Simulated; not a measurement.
# I2Cl5In, PBE: a self-consistent calculation at fixed positions

Program: an electronic-structure code (development build), plane waves with its own PAW datasets. The cell is a crystal's, with a point defect. It was generated, and needn't be a real material.

## Input

Lengths are in Å, energies in eV and positions fractional. Keys for the starting density, mixing and convergence are left out.

```yaml
crystal:
  lattice:
    - [5.477217, -0.000374, -0.000397]
    - [0.883909, 5.642158, -0.000837]
    - [1.705263, 2.400595, 7.88928]
  atoms:
    - { symbol: I, position: [0.161615, 0.533157, 0.180435] }
    - { symbol: I, position: [0.831123, 0.48465, 0.812385] }
    - { symbol: Cl, position: [0.885941, 0.216503, 0.151253] }
    - { symbol: Cl, position: [0.1514, 0.805387, 0.840984] }
    - { symbol: In, position: [0.225274, 0.225753, 0.472261] }
    - { symbol: Cl, position: [0.785786, 0.7583, 0.543893] }
    - { symbol: Cl, position: [0.461405, 0.771542, 0.215017] }
    - { symbol: Cl, position: [0.531791, 0.22495, 0.791659] }
kpoints:
  mp_grid: { grid: [4, 4, 3], shift: [0.5, 0.5, 0.0] }
magnetization:
  spin_polarized: false
scf:
  occupations: { method: fermi_dirac }
  lower_state_search: "off"
hamiltonian:
  pseudopotentials: { kind: paw }
  xc: pbe
basis:
  ecutwfc: 420
```

## Result

- Free energy: -26021.6991 eV per cell, -3252.7124 eV per atom (its zero depends on the PAW datasets)
- Energy extrapolated to zero smearing: -26021.6585 eV per cell
- Valence electrons: 82
- k-points at the start of the run: 24
- Spin: not polarised

Electrons near each atom are the smooth valence density's integral over a sphere (radii in Å: I 1.40, Cl 1.28, In 1.40). The spheres may overlap, only waves up to 11 Å⁻¹ are summed, and the values aren't ionic charges.

| Atom | Electrons |
|---|---|
| I 1 | 15.12 |
| I 2 | 14.94 |
| Cl 3 | 6.14 |
| Cl 4 | 6.14 |
| In 5 | 11.35 |
| Cl 6 | 6.19 |
| Cl 7 | 6.18 |
| Cl 8 | 6.14 |

Long-wave Fourier components of the smooth valence density, as its integral over the cell times exp(-iG·r), in electrons:

| h k l | d, Å | Re | Im |
|---|---|---|---|
| 0 0 1 | 7.890 | 5.01 | 0.10 |
| 0 1 0 | 5.398 | -20.9 | -3.36 |
| 1 0 0 | 5.338 | 13.5 | -5.91 |
| 0 1 1 | 5.219 | -8.32 | 5.25 |
| 1 0 1 | 4.802 | -15.6 | 3.11 |
| 1 1 1 | 4.181 | 22.0 | 1.49 |
| 1 0 -1 | 4.119 | 22.6 | 4.88 |
| 1 1 0 | 3.997 | -13.3 | -2.65 |
| 0 1 -1 | 3.951 | -11.4 | 4.27 |
| 0 0 2 | 3.945 | -15.6 | 0.01 |
| 0 1 2 | 3.746 | 19.0 | -4.21 |
| 1 -1 0 | 3.622 | -9.07 | -1.63 |
| 1 0 2 | 3.455 | -4.98 | -6.11 |
| 1 1 2 | 3.452 | 0.85 | -0.99 |

This state isn't known to be the ground state.
